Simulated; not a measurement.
# MgCl2, PBE: a self-consistent calculation at fixed positions

Program: an electronic-structure code (development build), plane waves with its own PAW datasets. The cell matches entry 9009129 of the Crystallography Open Database, at 0.972 times its volume per atom.

## Input

Lengths are in Å, energies in eV and positions fractional. Keys for the starting density, mixing and convergence are left out.

```yaml
crystal:
  lattice:
    - [3.562114, 0.0, 0.0]
    - [-1.781057, 3.084883, 0.0]
    - [0.0, -2.056586, 5.807751]
  atoms:
    - { symbol: Mg, position: [0.0, 0.0, 0.0] }
    - { symbol: Cl, position: [0.25, 0.5, 0.75] }
    - { symbol: Cl, position: [0.75, 0.5, 0.25] }
kpoints:
  mp_grid: { grid: [6, 6, 3], shift: [0.0, 0.5, 0.0] }
magnetization:
  spin_polarized: false
scf:
  occupations: { method: fermi_dirac }
  lower_state_search: "off"
hamiltonian:
  pseudopotentials: { kind: paw }
  xc: pbe
basis:
  ecutwfc: 420
```

## Result

- Free energy: -4088.2961 eV per cell, -1362.7654 eV per atom (its zero depends on the PAW datasets)
- Energy extrapolated to zero smearing: -4088.2961 eV per cell
- Valence electrons: 24
- k-points at the start of the run: 33
- Spin: not polarised

Electrons near each atom are the smooth valence density's integral over a sphere (radii in Å: Mg 1.40, Cl 1.28). The spheres may overlap, only waves up to 11 Å⁻¹ are summed, and the values aren't ionic charges.

| Atom | Electrons |
|---|---|
| Mg 1 | 9.02 |
| Cl 2 | 6.27 |
| Cl 3 | 6.27 |

Long-wave Fourier components of the smooth valence density, as its integral over the cell times exp(-iG·r), in electrons:

| h k l | d, Å | Re | Im |
|---|---|---|---|
| 0 0 1 | 5.808 | 8.71 | 0.00 |
| 0 1 -1 | 3.038 | 7.05 | 0.00 |
| 1 0 0 | 3.038 | 7.05 | 0.00 |
| 1 -1 0 | 3.038 | 7.05 | 0.00 |
| 1 0 -1 | 2.908 | 0.20 | 0.00 |
| 1 -1 1 | 2.908 | 0.20 | 0.00 |
| 0 1 0 | 2.908 | 0.20 | 0.00 |
| 0 0 2 | 2.904 | 0.26 | 0.00 |
| 1 0 1 | 2.518 | 11.8 | 0.00 |
| 1 -1 -1 | 2.518 | 11.8 | 0.00 |
| 0 1 -2 | 2.518 | 11.8 | 0.00 |
| 1 0 -2 | 2.310 | 6.11 | 0.00 |
| 1 -1 2 | 2.310 | 6.11 | 0.00 |
| 0 1 1 | 2.310 | 6.11 | 0.00 |

This state isn't known to be the ground state.
